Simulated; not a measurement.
# Se2, a composed functional: a self-consistent calculation at fixed positions

Program: an electronic-structure code (development build), plane waves with its own PAW datasets. The system is an isolated atom, molecule or cluster in a periodic box.

## Input

Lengths are in Å, energies in eV and positions fractional. Keys for the starting density, mixing and convergence are left out.

```yaml
crystal:
  lattice:
    - [11.885678, 0.0, 0.0]
    - [0.0, 10.817226, 0.0]
    - [0.0, 0.0, 10.717477]
  atoms:
    - { symbol: Se, position: [0.420259278, 0.550840678, 0.557678112], spin: 1.0 }
    - { symbol: Se, position: [0.579740722, 0.449159322, 0.442321888], spin: 1.0 }
kpoints:
  mp_grid: { grid: [1, 1, 1], shift: [0, 0, 0] }
magnetization:
  spin_polarized: true
scf:
  occupations: { method: fermi_dirac }
hamiltonian:
  pseudopotentials: { kind: paw }
  xc:
    exchange: hjs_pbesol
    correlation: pbesol
    exx: { coeff: 0.267, omega: 0.199 }
basis:
  ecutwfc: 420
```

## Result

- Free energy: -10876.1359 eV per cell, -5438.0680 eV per atom (its zero depends on the PAW datasets)
- Energy extrapolated to zero smearing: -10876.1359 eV per cell
- Valence electrons: 32
- k-points at the start of the run: 1
- Spin: collinear
- Total spin moment of the cell: about 2.0 μB

Electrons near each atom are the smooth valence density's integral over a sphere (radii in Å: Se 1.40). The spheres may overlap, only waves up to 11 Å⁻¹ are summed, and the values aren't ionic charges. The spin moments are the program's own, from other spheres that don't overlap.

| Atom | Electrons | Spin moment, μB |
|---|---|---|
| Se 1 | 14.60 | 0.58 |
| Se 2 | 14.60 | 0.58 |

Long-wave Fourier components of the smooth valence density, as its integral over the cell times exp(-iG·r), in electrons:

| h k l | d, Å | Re | Im |
|---|---|---|---|
| 1 0 0 | 11.886 | -27.3 | 0.00 |
| 0 1 0 | 10.817 | -29.3 | 0.00 |
| 0 0 1 | 10.717 | -28.8 | 0.00 |
| 1 1 0 | 8.000 | 29.4 | 0.00 |
| 1 -1 0 | 8.000 | 20.5 | 0.00 |
| 1 0 1 | 7.960 | 29.6 | 0.00 |
| 1 0 -1 | 7.960 | 19.6 | 0.00 |
| 0 1 1 | 7.613 | 23.2 | 0.00 |
| 0 1 -1 | 7.613 | 29.7 | 0.00 |
| 1 1 1 | 6.411 | -28.4 | 0.00 |
| 1 1 -1 | 6.411 | -24.7 | 0.00 |
| 1 -1 1 | 6.411 | -25.9 | 0.00 |
| 1 -1 -1 | 6.411 | -11.1 | 0.00 |
| 2 0 0 | 5.943 | 15.4 | 0.00 |

This state isn't known to be the ground state.
